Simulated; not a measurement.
# SiMg2, PBEsol: a self-consistent calculation at fixed positions

Program: an electronic-structure code (development build), plane waves with its own PAW datasets. The cell matches entry 1010412 of the Crystallography Open Database, at 1.030 times its volume per atom.

## Input

Lengths are in Å, energies in eV and positions fractional. Keys for the starting density, mixing and convergence are left out.

```yaml
crystal:
  lattice:
    - [0.0, 3.227631, 3.227631]
    - [3.227631, 0.0, 3.227631]
    - [3.227631, 3.227631, 0.0]
  atoms:
    - { symbol: Si, position: [0.0, 0.0, 0.0] }
    - { symbol: Mg, position: [0.25, 0.25, 0.25] }
    - { symbol: Mg, position: [0.75, 0.75, 0.75] }
kpoints:
  mp_grid: { grid: [5, 5, 5], shift: [0.0, 0.0, 0.0] }
magnetization:
  spin_polarized: false
scf:
  occupations: { method: fermi_dirac }
  lower_state_search: "off"
hamiltonian:
  pseudopotentials: { kind: paw }
  xc: pbesol
basis:
  ecutwfc: 420
```

## Result

- Free energy: -4445.9700 eV per cell, -1481.9900 eV per atom (its zero depends on the PAW datasets)
- Energy extrapolated to zero smearing: -4445.9646 eV per cell
- Valence electrons: 24
- k-points at the start of the run: 10
- Spin: not polarised

Electrons near each atom are the smooth valence density's integral over a sphere (radii in Å: Si 1.40, Mg 1.40). The spheres may overlap, only waves up to 11 Å⁻¹ are summed, and the values aren't ionic charges.

| Atom | Electrons |
|---|---|
| Si 1 | 3.28 |
| Mg 2 | 8.89 |
| Mg 3 | 8.89 |

Long-wave Fourier components of the smooth valence density, as its integral over the cell times exp(-iG·r), in electrons:

| h k l | d, Å | Re | Im |
|---|---|---|---|
| 0 0 1 | 3.727 | 1.86 | 0.00 |
| 0 1 0 | 3.727 | 1.86 | 0.00 |
| 1 0 0 | 3.727 | 1.86 | 0.00 |
| 1 1 1 | 3.727 | 1.86 | 0.00 |
| 0 1 1 | 3.228 | -13.2 | 0.00 |
| 1 0 1 | 3.228 | -13.2 | 0.00 |
| 1 1 0 | 3.228 | -13.2 | 0.00 |
| 0 1 -1 | 2.282 | 12.6 | 0.00 |
| 1 0 -1 | 2.282 | 12.6 | 0.00 |
| 1 1 2 | 2.282 | 12.6 | 0.00 |
| 1 -1 0 | 2.282 | 12.6 | 0.00 |
| 1 2 1 | 2.282 | 12.6 | 0.00 |
| 2 1 1 | 2.282 | 12.6 | 0.00 |
| 1 1 -1 | 1.946 | -0.12 | 0.00 |

This state isn't known to be the ground state.
